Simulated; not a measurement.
# Er4P8Cu4, r2SCAN: a self-consistent calculation at fixed positions

Program: an electronic-structure code (development build), plane waves with its own PAW datasets. The cell is strained, with displaced atoms. It was generated, and needn't be a real material.

## Input

Lengths are in Å, energies in eV and positions fractional. Keys for the starting density, mixing and convergence are left out.

```yaml
crystal:
  lattice:
    - [3.745487, 0.003477, -0.002146]
    - [0.017901, 19.521275, -0.090736]
    - [-0.008015, -0.017588, 3.799083]
  atoms:
    - { symbol: Er, position: [0.199043, 0.116388, 0.764974] }
    - { symbol: Er, position: [0.261364, 0.613836, 0.750323] }
    - { symbol: Er, position: [0.766534, 0.88488, 0.249685] }
    - { symbol: Er, position: [0.718743, 0.377761, 0.249087] }
    - { symbol: P, position: [0.239889, 0.005245, 0.231031] }
    - { symbol: P, position: [0.213346, 0.49947, 0.215724] }
    - { symbol: P, position: [0.706958, 0.00015, 0.719506] }
    - { symbol: P, position: [0.783925, 0.505498, 0.711139] }
    - { symbol: Cu, position: [0.256549, 0.256753, 0.289336] }
    - { symbol: Cu, position: [0.245464, 0.750173, 0.270481] }
    - { symbol: Cu, position: [0.741705, 0.74158, 0.751993] }
    - { symbol: Cu, position: [0.716374, 0.249602, 0.762611] }
    - { symbol: P, position: [0.228211, 0.329811, 0.721766] }
    - { symbol: P, position: [0.268463, 0.830771, 0.749902] }
    - { symbol: P, position: [0.785643, 0.667571, 0.237037] }
    - { symbol: P, position: [0.729716, 0.168608, 0.277926] }
kpoints:
  mp_grid: { grid: [5, 1, 5], shift: [0.0, 0.0, 0.5] }
magnetization:
  spin_polarized: false
scf:
  occupations: { method: fermi_dirac }
  lower_state_search: standard
hamiltonian:
  pseudopotentials: { kind: paw }
  xc: r2scan
basis:
  ecutwfc: 500
```

## Result

- Free energy: -80998.3530 eV per cell, -5062.3971 eV per atom (its zero depends on the PAW datasets)
- Energy extrapolated to zero smearing: -80997.6223 eV per cell
- Valence electrons: 204
- k-points at the start of the run: 13
- Spin: not polarised

Electrons near each atom are the smooth valence density's integral over a sphere (radii in Å: Er 1.40, P 1.39, Cu 1.40). The spheres may overlap, only waves up to 11 Å⁻¹ are summed, and the values aren't ionic charges.

| Atom | Electrons |
|---|---|
| Er 1 | 20.04 |
| Er 2 | 20.08 |
| Er 3 | 19.99 |
| Er 4 | 20.03 |
| P 5 | 4.42 |
| P 6 | 4.44 |
| P 7 | 4.41 |
| P 8 | 4.45 |
| Cu 9 | 18.91 |
| Cu 10 | 18.76 |
| Cu 11 | 18.78 |
| Cu 12 | 18.80 |
| P 13 | 4.88 |
| P 14 | 4.64 |
| P 15 | 4.73 |
| P 16 | 4.66 |

Long-wave Fourier components of the smooth valence density, as its integral over the cell times exp(-iG·r), in electrons:

| h k l | d, Å | Re | Im |
|---|---|---|---|
| 0 1 0 | 19.521 | -1.30 | -1.03 |
| 0 2 0 | 9.760 | -56.5 | -0.98 |
| 0 3 0 | 6.507 | 6.19 | 2.37 |
| 0 4 0 | 4.880 | 3.12 | -3.47 |
| 0 5 0 | 3.904 | -8.77 | 4.01 |
| 0 0 1 | 3.799 | -3.80 | 0.49 |
| 1 0 0 | 3.745 | -0.93 | -0.04 |
| 0 1 -1 | 3.736 | 1.28 | 1.58 |
| 0 1 1 | 3.723 | 0.75 | -0.12 |
| 1 1 0 | 3.680 | 6.24 | 4.16 |
| 1 -1 0 | 3.677 | 5.67 | -1.79 |
| 0 2 -1 | 3.551 | -53.6 | -2.72 |
| 0 2 1 | 3.529 | 62.8 | -1.14 |
| 1 2 0 | 3.499 | -45.5 | -6.46 |

This state isn't known to be the ground state.
